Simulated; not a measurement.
# Ga6Ca3Al6, a composed functional: a self-consistent calculation at fixed positions

Program: an electronic-structure code (development build), plane waves with its own PAW datasets. The cell is a slab in vacuum. It was generated, and needn't be a real material.

## Input

Lengths are in Å, energies in eV and positions fractional. Keys for the starting density, mixing and convergence are left out.

```yaml
crystal:
  lattice:
    - [4.188703, 0.0, 0.0]
    - [-0.019194, 4.309056, 0.0]
    - [0.0, 0.0, 25.804387]
  atoms:
    - { symbol: Ga, position: [0.857936, 0.833351, 0.187784] }
    - { symbol: Ga, position: [0.253916, 0.379473, 0.382846] }
    - { symbol: Ga, position: [0.739457, 0.866603, 0.579205] }
    - { symbol: Ga, position: [0.837456, 0.845786, 0.089939] }
    - { symbol: Ga, position: [0.276119, 0.315317, 0.288932] }
    - { symbol: Ga, position: [0.733793, 0.885038, 0.502639] }
    - { symbol: Ca, position: [0.248946, 0.321529, 0.121625] }
    - { symbol: Ca, position: [0.768302, 0.806973, 0.335431] }
    - { symbol: Ca, position: [0.192893, 0.500914, 0.535312] }
    - { symbol: Al, position: [0.820713, 0.303019, 0.033715] }
    - { symbol: Al, position: [0.233885, 0.797105, 0.23597] }
    - { symbol: Al, position: [0.73785, 0.318805, 0.453233] }
    - { symbol: Al, position: [0.41286, 0.892141, 0.027299] }
    - { symbol: Al, position: [0.794788, 0.321018, 0.228338] }
    - { symbol: Al, position: [0.170726, 0.815333, 0.436803] }
kpoints:
  mp_grid: { grid: [4, 4, 1], shift: [0.5, 0.0, 0.0] }
magnetization:
  spin_polarized: false
scf:
  occupations: { method: methfessel_paxton, width: 0.053 }
  lower_state_search: "off"
hamiltonian:
  pseudopotentials: { kind: paw }
  xc:
    exchange: { pbe: { weight: 1.0, kappa: 1.036, mu: 0.2403 } }
    correlation: lda
basis:
  ecutwfc: 420
```

## Result

- Free energy: -31842.2507 eV per cell, -2122.8167 eV per atom (its zero depends on the PAW datasets)
- Energy extrapolated to zero smearing: -31842.2506 eV per cell
- Valence electrons: 126
- k-points at the start of the run: 8
- Spin: not polarised

Electrons near each atom are the smooth valence density's integral over a sphere (radii in Å: Ga 1.40, Ca 1.40, Al 1.40). The spheres may overlap, only waves up to 11 Å⁻¹ are summed, and the values aren't ionic charges.

| Atom | Electrons |
|---|---|
| Ga 1 | 12.68 |
| Ga 2 | 12.29 |
| Ga 3 | 12.33 |
| Ga 4 | 12.37 |
| Ga 5 | 12.35 |
| Ga 6 | 12.89 |
| Ca 7 | 8.54 |
| Ca 8 | 8.48 |
| Ca 9 | 8.63 |
| Al 10 | 2.09 |
| Al 11 | 2.57 |
| Al 12 | 2.20 |
| Al 13 | 2.02 |
| Al 14 | 2.29 |
| Al 15 | 2.21 |

Long-wave Fourier components of the smooth valence density, as its integral over the cell times exp(-iG·r), in electrons:

| h k l | d, Å | Re | Im |
|---|---|---|---|
| 0 0 1 | 25.804 | -27.8 | -55.7 |
| 0 0 2 | 12.902 | 14.4 | -17.9 |
| 0 0 3 | 8.601 | -14.6 | 0.86 |
| 0 0 4 | 6.451 | -5.52 | -27.7 |
| 0 0 5 | 5.161 | -12.3 | 20.2 |
| 0 1 0 | 4.309 | 7.24 | 16.0 |
| 0 0 6 | 4.301 | -1.34 | -9.74 |
| 0 1 1 | 4.250 | 0.06 | -0.76 |
| 0 1 -1 | 4.250 | 7.45 | -7.15 |
| 1 0 0 | 4.189 | 12.4 | 11.3 |
| 1 0 1 | 4.135 | -1.71 | -9.02 |
| 1 0 -1 | 4.135 | 13.1 | 8.05 |
| 0 1 2 | 4.087 | 26.9 | -4.48 |
| 0 1 -2 | 4.087 | -13.8 | 29.1 |

This state isn't known to be the ground state.
